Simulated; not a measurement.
# GdInPd2, PBE: a self-consistent calculation at fixed positions

Program: an electronic-structure code (development build), plane waves with its own PAW datasets. The cell matches entry 1523492 of the Crystallography Open Database, at 1.037 times its volume per atom.

## Input

Lengths are in Å, energies in eV and positions fractional. Keys for the starting density, mixing and convergence are left out.

```yaml
crystal:
  lattice:
    - [0.0, 3.419603, 3.419603]
    - [3.419603, 0.0, 3.419603]
    - [3.419603, 3.419603, 0.0]
  atoms:
    - { symbol: Gd, position: [0.5, 0.5, 0.5] }
    - { symbol: In, position: [0.0, 0.0, 0.0] }
    - { symbol: Pd, position: [0.25, 0.25, 0.25] }
    - { symbol: Pd, position: [0.75, 0.75, 0.75] }
kpoints:
  mp_grid: { grid: [5, 5, 5], shift: [0.0, 0.0, 0.0] }
magnetization:
  spin_polarized: false
scf:
  occupations: { method: fermi_dirac }
  lower_state_search: "off"
hamiltonian:
  pseudopotentials: { kind: paw }
  xc: pbe
basis:
  ecutwfc: 420
```

## Result

- Free energy: -28871.6715 eV per cell, -7217.9179 eV per atom (its zero depends on the PAW datasets)
- Energy extrapolated to zero smearing: -28871.2323 eV per cell
- Valence electrons: 67
- k-points at the start of the run: 10
- Spin: not polarised

Electrons near each atom are the smooth valence density's integral over a sphere (radii in Å: Gd 1.40, In 1.40, Pd 1.40). The spheres may overlap, only waves up to 11 Å⁻¹ are summed, and the values aren't ionic charges.

| Atom | Electrons |
|---|---|
| Gd 1 | 15.93 |
| In 2 | 11.50 |
| Pd 3 | 17.27 |
| Pd 4 | 17.27 |

Long-wave Fourier components of the smooth valence density, as its integral over the cell times exp(-iG·r), in electrons:

| h k l | d, Å | Re | Im |
|---|---|---|---|
| 0 0 1 | 3.949 | -3.56 | 0.00 |
| 0 1 0 | 3.949 | -3.56 | 0.00 |
| 1 0 0 | 3.949 | -3.56 | 0.00 |
| 1 1 1 | 3.949 | -3.56 | 0.00 |
| 0 1 1 | 3.420 | -5.59 | 0.00 |
| 1 0 1 | 3.420 | -5.59 | 0.00 |
| 1 1 0 | 3.420 | -5.59 | 0.00 |
| 0 1 -1 | 2.418 | 33.5 | 0.00 |
| 1 0 -1 | 2.418 | 33.5 | 0.00 |
| 1 1 2 | 2.418 | 33.5 | 0.00 |
| 1 -1 0 | 2.418 | 33.5 | 0.00 |
| 1 2 1 | 2.418 | 33.5 | 0.00 |
| 2 1 1 | 2.418 | 33.5 | 0.00 |
| 0 1 2 | 2.062 | -1.97 | 0.00 |

This state isn't known to be the ground state.
